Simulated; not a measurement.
# I8Cu4Hg2Ru4Se8, r2SCAN: a self-consistent calculation at fixed positions

Program: an electronic-structure code (development build), plane waves with its own PAW datasets. The cell is a stack of two films. It was generated, and needn't be a real material.

## Input

Lengths are in Å, energies in eV and positions fractional. Keys for the starting density, mixing and convergence are left out.

```yaml
crystal:
  lattice:
    - [6.046147, 0.179771, 0.05075]
    - [-0.179771, -5.954043, -0.18161]
    - [0.162733, 0.582344, 19.271002]
  atoms:
    - { symbol: I, position: [0.745241, 0.356386, 0.277907] }
    - { symbol: I, position: [0.162504, 0.86908, 0.62015] }
    - { symbol: I, position: [0.169047, 0.371549, 0.126405] }
    - { symbol: I, position: [0.671946, 0.850507, 0.469475] }
    - { symbol: I, position: [0.138616, 0.788144, 0.284307] }
    - { symbol: I, position: [0.671961, 0.34258, 0.600355] }
    - { symbol: I, position: [0.640799, 0.870714, 0.133533] }
    - { symbol: I, position: [0.129553, 0.375028, 0.446902] }
    - { symbol: Cu, position: [0.415919, 0.59727, 0.211016] }
    - { symbol: Cu, position: [0.904575, 0.092188, 0.520047] }
    - { symbol: Cu, position: [0.910011, 0.124262, 0.205777] }
    - { symbol: Cu, position: [0.414573, 0.600064, 0.535289] }
    - { symbol: Hg, position: [0.947825, 0.64377, 0.033765] }
    - { symbol: Hg, position: [0.455051, 0.107825, 0.361028] }
    - { symbol: Ru, position: [0.745707, 0.360195, 0.744021] }
    - { symbol: Ru, position: [0.305985, 0.391418, 0.896024] }
    - { symbol: Ru, position: [0.780462, 0.89546, 0.896539] }
    - { symbol: Ru, position: [0.340234, 0.897895, 0.742592] }
    - { symbol: Se, position: [0.161092, 0.766353, 0.859911] }
    - { symbol: Se, position: [0.675269, 0.030781, 0.778871] }
    - { symbol: Se, position: [0.377254, 0.457182, 0.703521] }
    - { symbol: Se, position: [0.922358, 0.264914, 0.925796] }
    - { symbol: Se, position: [0.414806, 0.984568, 0.931255] }
    - { symbol: Se, position: [0.875681, 0.760017, 0.705885] }
    - { symbol: Se, position: [0.176207, 0.264259, 0.766469] }
    - { symbol: Se, position: [0.634535, 0.513846, 0.853436] }
kpoints:
  mp_grid: { grid: [3, 3, 1], shift: [0.0, 0.0, 0.5] }
magnetization:
  spin_polarized: false
scf:
  occupations: { method: fermi_dirac }
  lower_state_search: "off"
hamiltonian:
  pseudopotentials: { kind: paw }
  xc: r2scan
basis:
  ecutwfc: 500
```

## Result

- Free energy: -181789.1122 eV per cell, -6991.8889 eV per atom (its zero depends on the PAW datasets)
- Energy extrapolated to zero smearing: -181788.9889 eV per cell
- Valence electrons: 444
- k-points at the start of the run: 5
- Spin: not polarised

Electrons near each atom are the smooth valence density's integral over a sphere (radii in Å: I 1.40, Cu 1.40, Hg 1.40, Ru 1.40, Se 1.40). The spheres may overlap, only waves up to 11 Å⁻¹ are summed, and the values aren't ionic charges.

| Atom | Electrons |
|---|---|
| I 1 | 15.27 |
| I 2 | 15.20 |
| I 3 | 15.16 |
| I 4 | 15.35 |
| I 5 | 15.12 |
| I 6 | 15.24 |
| I 7 | 15.17 |
| I 8 | 15.13 |
| Cu 9 | 18.54 |
| Cu 10 | 18.88 |
| Cu 11 | 18.81 |
| Cu 12 | 18.43 |
| Hg 13 | 18.48 |
| Hg 14 | 18.48 |
| Ru 15 | 15.58 |
| Ru 16 | 15.22 |
| Ru 17 | 15.27 |
| Ru 18 | 15.33 |
| Se 19 | 15.13 |
| Se 20 | 15.76 |
| Se 21 | 15.52 |
| Se 22 | 15.13 |
| Se 23 | 15.13 |
| Se 24 | 15.17 |
| Se 25 | 15.45 |
| Se 26 | 15.41 |

Long-wave Fourier components of the smooth valence density, as its integral over the cell times exp(-iG·r), in electrons:

| h k l | d, Å | Re | Im |
|---|---|---|---|
| 0 0 1 | 19.243 | 5.27 | 57.0 |
| 0 0 2 | 9.621 | -46.7 | 17.3 |
| 0 0 3 | 6.414 | -55.6 | 27.4 |
| 1 0 0 | 6.037 | -2.21 | 7.85 |
| 0 1 0 | 5.938 | -1.53 | -2.63 |
| 1 0 1 | 5.784 | 18.9 | -7.61 |
| 0 1 -1 | 5.772 | -5.06 | 11.9 |
| 1 0 -1 | 5.737 | 19.6 | 12.0 |
| 0 1 1 | 5.581 | -12.3 | 10.3 |
| 0 1 -2 | 5.194 | -17.2 | -10.3 |
| 1 0 2 | 5.147 | 23.9 | -8.41 |
| 1 0 -2 | 5.082 | 13.6 | 21.1 |
| 0 1 2 | 4.923 | 21.9 | 32.8 |
| 0 0 4 | 4.811 | 25.6 | 29.3 |

This state isn't known to be the ground state.
